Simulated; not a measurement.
# Zr2W4, LDA with spin-orbit coupling: a self-consistent calculation at fixed positions

Program: an electronic-structure code (development build), plane waves with its own PAW datasets. The cell matches entry 1540828 of the Crystallography Open Database, at 0.963 times its volume per atom.

## Input

Lengths are in Å, energies in eV and positions fractional. Keys for the starting density, mixing and convergence are left out.

```yaml
crystal:
  lattice:
    - [0.0, 3.7570058, 3.7570058]
    - [3.7570058, 0.0, 3.7570058]
    - [3.7570058, 3.7570058, 0.0]
  atoms:
    - { symbol: Zr, position: [0.0, 0.0, 0.0] }
    - { symbol: Zr, position: [0.25, 0.25, 0.25] }
    - { symbol: W, position: [0.625, 0.625, 0.625], spin: 1, spin_axis: [0.70711, 0.70711, 0.0] }
    - { symbol: W, position: [0.125, 0.625, 0.625], spin: 1, spin_axis: [0.70711, 0.70711, 0.0] }
    - { symbol: W, position: [0.625, 0.625, 0.125], spin: 1, spin_axis: [0.70711, 0.70711, 0.0] }
    - { symbol: W, position: [0.625, 0.125, 0.625], spin: 1, spin_axis: [0.70711, 0.70711, 0.0] }
kpoints:
  mp_grid: { grid: [4, 4, 4], shift: [0.0, 0.0, 0.0] }
magnetization:
  noncollinear: true
  spin_orbit: true
scf:
  occupations: { method: fermi_dirac }
hamiltonian:
  pseudopotentials: { kind: paw_fr }
  xc: lda
basis:
  ecutwfc: 420
```

## Result

- Free energy: -48771.5983 eV per cell, -8128.5997 eV per atom (its zero depends on the PAW datasets)
- Energy extrapolated to zero smearing: -48771.5674 eV per cell
- Valence electrons: 80
- k-points at the start of the run: 18
- Spin: spinor wavefunctions, with every site's spin moment under 0.01 μB

Electrons near each atom are the smooth valence density's integral over a sphere (radii in Å: Zr 1.40, W 1.40). The spheres may overlap, only waves up to 11 Å⁻¹ are summed, and the values aren't ionic charges.

| Atom | Electrons |
|---|---|
| Zr 1 | 10.07 |
| Zr 2 | 10.07 |
| W 3 | 12.81 |
| W 4 | 12.81 |
| W 5 | 12.81 |
| W 6 | 12.81 |

Long-wave Fourier components of the smooth valence density, as its integral over the cell times exp(-iG·r), in electrons:

| h k l | d, Å | Re | Im |
|---|---|---|---|
| 0 0 1 | 4.338 | -6.01 | 6.01 |
| 0 1 0 | 4.338 | -6.01 | 6.01 |
| 1 0 0 | 4.338 | -6.01 | 6.01 |
| 1 1 1 | 4.338 | -6.01 | -6.01 |
| 0 1 -1 | 2.657 | 10.1 | 0.00 |
| 1 0 -1 | 2.657 | 10.1 | 0.00 |
| 1 1 2 | 2.657 | 10.1 | 0.00 |
| 1 2 1 | 2.657 | 10.1 | 0.00 |
| 1 -1 0 | 2.657 | 10.1 | 0.00 |
| 2 1 1 | 2.657 | 10.1 | 0.00 |
| 0 1 2 | 2.266 | 10.9 | 10.9 |
| 0 2 1 | 2.266 | 10.9 | 10.9 |
| 1 0 2 | 2.266 | 10.9 | 10.9 |
| 1 1 -1 | 2.266 | 10.9 | -10.9 |

This state isn't known to be the ground state.
